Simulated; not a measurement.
# Rb4S8Sb4, a composed functional: a self-consistent calculation at fixed positions

Program: an electronic-structure code (development build), plane waves with its own PAW datasets. The cell matches entry 1530127 of the Crystallography Open Database, at 0.997 times its volume per atom.

## Input

Lengths are in Å, energies in eV and positions fractional. Keys for the starting density, mixing and convergence are left out.

```yaml
crystal:
  lattice:
    - [6.46663216, 0.0, 0.0]
    - [-1.56879517, 6.27345239, 0.0]
    - [-2.53485387, -3.64158405, 11.60765967]
  atoms:
    - { symbol: Rb, position: [0.931, 0.738, 0.889] }
    - { symbol: S, position: [0.126, 0.906, 0.186] }
    - { symbol: Sb, position: [0.321, 0.348, 0.97] }
    - { symbol: Sb, position: [0.136, 0.588, 0.23] }
    - { symbol: Sb, position: [0.332, 0.188, 0.404] }
    - { symbol: Sb, position: [0.176, 0.414, 0.657] }
    - { symbol: S, position: [0.953, 0.338, 0.995] }
    - { symbol: S, position: [0.003, 0.214, 0.437] }
    - { symbol: Rb, position: [0.557, 0.007, 0.733] }
    - { symbol: S, position: [0.502, 0.554, 0.19] }
    - { symbol: Rb, position: [0.656, 0.053, 0.162] }
    - { symbol: S, position: [0.078, 0.097, 0.727] }
    - { symbol: S, position: [0.417, 0.674, 0.913] }
    - { symbol: S, position: [0.532, 0.44, 0.629] }
    - { symbol: Rb, position: [0.832, 0.698, 0.469] }
    - { symbol: S, position: [0.356, 0.832, 0.449] }
kpoints:
  mp_grid: { grid: [3, 3, 2], shift: [0.5, 0.5, 0.0] }
magnetization:
  spin_polarized: false
scf:
  occupations: { method: fermi_dirac, width: 0.0617 }
  lower_state_search: "off"
hamiltonian:
  pseudopotentials: { kind: paw }
  xc: { exchange: { pbe: 0.56, rpbe: 0.44 }, correlation: pbe }
basis:
  ecutwfc: 420
```

## Result

- Free energy: -46274.1539 eV per cell, -2892.1346 eV per atom (its zero depends on the PAW datasets)
- Energy extrapolated to zero smearing: -46274.1539 eV per cell
- Valence electrons: 144
- k-points at the start of the run: 10
- Spin: not polarised

Electrons near each atom are the smooth valence density's integral over a sphere (radii in Å: Rb 1.40, S 1.32, Sb 1.40). The spheres may overlap, only waves up to 11 Å⁻¹ are summed, and the values aren't ionic charges.

| Atom | Electrons |
|---|---|
| Rb 1 | 7.48 |
| S 2 | 5.44 |
| Sb 3 | 13.08 |
| Sb 4 | 13.10 |
| Sb 5 | 13.10 |
| Sb 6 | 13.10 |
| S 7 | 5.31 |
| S 8 | 5.44 |
| Rb 9 | 7.48 |
| S 10 | 5.29 |
| Rb 11 | 7.47 |
| S 12 | 5.34 |
| S 13 | 5.36 |
| S 14 | 5.37 |
| Rb 15 | 7.47 |
| S 16 | 5.30 |

Long-wave Fourier components of the smooth valence density, as the integral over the cell of the density times exp(-iG·r), in electrons:

| h k l | d, Å | Re | Im |
|---|---|---|---|
| 0 0 1 | 11.608 | -2.59 | -4.34 |
| 0 1 -1 | 6.118 | -15.5 | 7.06 |
| 1 0 -1 | 6.083 | 3.44 | 4.98 |
| 1 0 0 | 6.029 | 1.97 | -35.8 |
| 0 1 0 | 5.986 | -15.6 | -11.3 |
| 0 0 2 | 5.804 | -0.59 | 1.37 |
| 1 -1 0 | 5.096 | 10.4 | 10.9 |
| 0 1 -2 | 4.977 | -2.73 | -19.4 |
| 1 0 -2 | 4.916 | -8.23 | 2.09 |
| 1 0 1 | 4.831 | -4.10 | 1.71 |
| 0 1 1 | 4.770 | 0.57 | 2.29 |
| 1 -1 1 | 4.702 | -12.1 | 19.7 |
| 1 -1 -1 | 4.631 | 6.97 | -3.90 |
| 1 1 -1 | 3.977 | 7.16 | 18.6 |

This state isn't known to be the ground state.
